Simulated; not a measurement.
# Se4GeCdCu2, B3LYP: a self-consistent calculation at fixed positions

Program: an electronic-structure code (development build), plane waves with its own PAW datasets. The cell is a known structure type with other elements put in, at an estimated volume. It was generated, and needn't be a real material.

## Input

Lengths are in Å, energies in eV and positions fractional. Keys for the starting density, mixing and convergence are left out.

```yaml
crystal:
  lattice:
    - [0.0, 5.674615, 0.0]
    - [5.674615, 0.0, 0.0]
    - [2.837307, 2.837307, -5.546458]
  atoms:
    - { symbol: Se, position: [0.39975, 0.39975, 0.7247] }
    - { symbol: Se, position: [0.60025, 0.12445, 0.2753] }
    - { symbol: Se, position: [0.87555, 0.87555, 0.7247] }
    - { symbol: Se, position: [0.12445, 0.60025, 0.2753] }
    - { symbol: Ge, position: [0.5, 0.5, 0.0] }
    - { symbol: Cd, position: [0.0, 0.0, 0.0] }
    - { symbol: Cu, position: [0.75, 0.25, 0.5] }
    - { symbol: Cu, position: [0.25, 0.75, 0.5] }
kpoints:
  mp_grid: { grid: [2, 2, 2], shift: [0, 0, 0] }
magnetization:
  spin_polarized: false
scf:
  occupations: { method: fermi_dirac }
hamiltonian:
  pseudopotentials: { kind: paw }
  xc: b3lyp
basis:
  ecutwfc: 420
```

## Result

The hybrid ran on the mesh above. Its free energy and density were then corrected to a 4×4×3 mesh, by adding the change that a BLYP run showed between the two meshes.

- Free energy: -47756.8088 eV per cell, -5969.6011 eV per atom (its zero depends on the PAW datasets)
- Valence electrons: 136
- k-points at the start of the run: 4
- Spin: not polarised

Electrons near each atom are the smooth valence density's integral over a sphere (radii in Å: Se 1.40, Ge 1.40, Cd 1.40, Cu 1.40). The spheres may overlap, only waves up to 11 Å⁻¹ are summed, and the values aren't ionic charges.

| Atom | Electrons |
|---|---|
| Se 1 | 15.19 |
| Se 2 | 15.19 |
| Se 3 | 15.19 |
| Se 4 | 15.19 |
| Ge 5 | 12.88 |
| Cd 6 | 18.76 |
| Cu 7 | 18.73 |
| Cu 8 | 18.73 |

Long-wave Fourier components of the smooth valence density, as its integral over the cell times exp(-iG·r), in electrons:

| h k l | d, Å | Re | Im |
|---|---|---|---|
| 0 0 1 | 5.546 | -14.1 | 0.00 |
| 0 1 0 | 5.052 | 2.46 | 0.00 |
| 0 1 1 | 5.052 | 2.46 | 0.00 |
| 1 0 0 | 5.052 | 2.46 | 0.00 |
| 1 0 1 | 5.052 | 2.46 | 0.00 |
| 1 1 1 | 4.013 | -5.67 | 0.00 |
| 1 -1 0 | 4.013 | -5.67 | 0.00 |
| 1 1 0 | 3.251 | 54.4 | 45.0 |
| 1 1 2 | 3.251 | 54.4 | -45.0 |
| 1 -1 1 | 3.251 | 54.4 | 45.0 |
| 1 -1 -1 | 3.251 | 54.4 | -45.0 |
| 0 1 2 | 3.098 | 6.97 | 0.00 |
| 0 1 -1 | 3.098 | 6.97 | 0.00 |
| 1 0 2 | 3.098 | 6.97 | 0.00 |

This state isn't known to be the ground state.
